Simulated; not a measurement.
# Si2Ru2Hg, PBE: a self-consistent calculation at fixed positions

Program: an electronic-structure code (development build), plane waves with its own PAW datasets. The cell is a known structure type with other elements put in, then strained and with its atoms displaced. It was generated, and needn't be a real material.

## Input

Lengths are in Å, energies in eV and positions fractional. Keys for the starting density, mixing and convergence are left out.

```yaml
crystal:
  lattice:
    - [-0.086009, 4.376741, -0.051163]
    - [4.289307, -0.086009, -0.019915]
    - [2.124628, 2.204402, -4.884779]
  atoms:
    - { symbol: Si, position: [0.345743, 0.371271, 0.195636] }
    - { symbol: Si, position: [0.551014, 0.569884, 0.7824] }
    - { symbol: Ru, position: [0.726494, 0.180675, 0.489775] }
    - { symbol: Ru, position: [0.269562, 0.760504, 0.49069] }
    - { symbol: Hg, position: [0.006162, 0.993561, 0.969736] }
kpoints:
  mp_grid: { grid: [5, 5, 4], shift: [0.0, 0.0, 0.0] }
magnetization:
  spin_polarized: false
scf:
  occupations: { method: tetrahedron }
  lower_state_search: "off"
hamiltonian:
  pseudopotentials: { kind: paw }
  xc: pbe
basis:
  ecutwfc: 420
```

## Result

- Free energy: -26840.6616 eV per cell, -5368.1323 eV per atom (its zero depends on the PAW datasets)
- Valence electrons: 60
- k-points at the start of the run: 51
- Spin: not polarised

Electrons near each atom are the smooth valence density's integral over a sphere (radii in Å: Si 1.40, Ru 1.40, Hg 1.40). The spheres may overlap, only waves up to 11 Å⁻¹ are summed, and the values aren't ionic charges.

| Atom | Electrons |
|---|---|
| Si 1 | 3.72 |
| Si 2 | 3.82 |
| Ru 3 | 15.04 |
| Ru 4 | 15.05 |
| Hg 5 | 18.45 |

Long-wave Fourier components of the smooth valence density, as its integral over the cell times exp(-iG·r), in electrons:

| h k l | d, Å | Re | Im |
|---|---|---|---|
| 0 0 1 | 4.848 | -8.57 | 1.60 |
| 1 0 1 | 4.023 | 15.4 | 1.33 |
| 1 0 0 | 3.951 | 8.89 | -1.58 |
| 0 1 1 | 3.935 | 5.92 | 1.22 |
| 0 1 0 | 3.906 | 17.7 | 1.13 |
| 1 -1 0 | 3.124 | -4.34 | 2.79 |
| 1 1 1 | 3.002 | -3.19 | -0.94 |
| 1 -1 1 | 2.638 | 28.0 | -0.57 |
| 1 0 2 | 2.630 | 8.44 | 3.63 |
| 1 -1 -1 | 2.614 | 27.2 | -6.78 |
| 0 1 2 | 2.593 | 14.4 | 5.86 |
| 1 1 2 | 2.580 | 24.8 | 8.98 |
| 1 0 -1 | 2.570 | 13.1 | -2.42 |
| 0 1 -1 | 2.568 | 7.03 | -2.08 |

This state isn't known to be the ground state.
